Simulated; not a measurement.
# B6, RPBE: a self-consistent calculation at fixed positions

Program: an electronic-structure code (development build), plane waves with its own PAW datasets. The cell is a crystal's, with a point defect. It was generated, and needn't be a real material.

## Input

Lengths are in Å, energies in eV and positions fractional. Keys for the starting density, mixing and convergence are left out.

```yaml
crystal:
  lattice:
    - [4.147865, -0.072387, 0.060053]
    - [-0.072387, 4.198778, -0.002175]
    - [0.060053, -0.002175, 4.059487]
  atoms:
    - { symbol: B, position: [0.192705, 0.489552, 0.506163] }
    - { symbol: B, position: [0.507462, 0.194582, 0.508226] }
    - { symbol: B, position: [0.79446, 0.500556, 0.496393] }
    - { symbol: B, position: [0.533908, 0.814361, 0.473741] }
    - { symbol: B, position: [0.495172, 0.495166, 0.202303] }
    - { symbol: B, position: [0.507005, 0.509177, 0.808492] }
kpoints:
  mp_grid: { grid: [4, 4, 5], shift: [0.5, 0.5, 0.5] }
magnetization:
  spin_polarized: false
scf:
  occupations: { method: fermi_dirac }
  lower_state_search: "off"
hamiltonian:
  pseudopotentials: { kind: paw }
  xc: rpbe
basis:
  ecutwfc: 420
```

## Result

- Free energy: -939.1552 eV per cell, -156.5259 eV per atom (its zero depends on the PAW datasets)
- Energy extrapolated to zero smearing: -939.1001 eV per cell
- Valence electrons: 18
- k-points at the start of the run: 40
- Spin: not polarised

Electrons near each atom are the smooth valence density's integral over a sphere (radii in Å: B 1.15). The spheres may overlap, only waves up to 11 Å⁻¹ are summed, and the values aren't ionic charges.

| Atom | Electrons |
|---|---|
| B 1 | 3.24 |
| B 2 | 3.43 |
| B 3 | 3.55 |
| B 4 | 3.33 |
| B 5 | 3.54 |
| B 6 | 3.38 |

Long-wave Fourier components of the smooth valence density, as its integral over the cell times exp(-iG·r), in electrons:

| h k l | d, Å | Re | Im |
|---|---|---|---|
| 0 1 0 | 4.197 | -6.55 | -0.13 |
| 1 0 0 | 4.145 | -6.64 | 0.62 |
| 0 0 1 | 4.058 | -6.49 | -0.26 |
| 1 -1 0 | 3.002 | 1.17 | 0.03 |
| 1 0 1 | 2.943 | 0.90 | -0.22 |
| 0 1 -1 | 2.918 | 0.64 | 0.19 |
| 0 1 1 | 2.917 | 0.96 | 0.14 |
| 1 1 0 | 2.899 | 0.56 | 0.04 |
| 1 0 -1 | 2.858 | 0.89 | -0.64 |
| 1 -1 1 | 2.438 | 1.93 | 0.00 |
| 1 -1 -1 | 2.389 | 1.55 | 0.06 |
| 1 1 1 | 2.382 | 1.97 | -0.08 |
| 1 1 -1 | 2.337 | 2.01 | -0.08 |
| 0 2 0 | 2.098 | 1.85 | 0.09 |

This state isn't known to be the ground state.
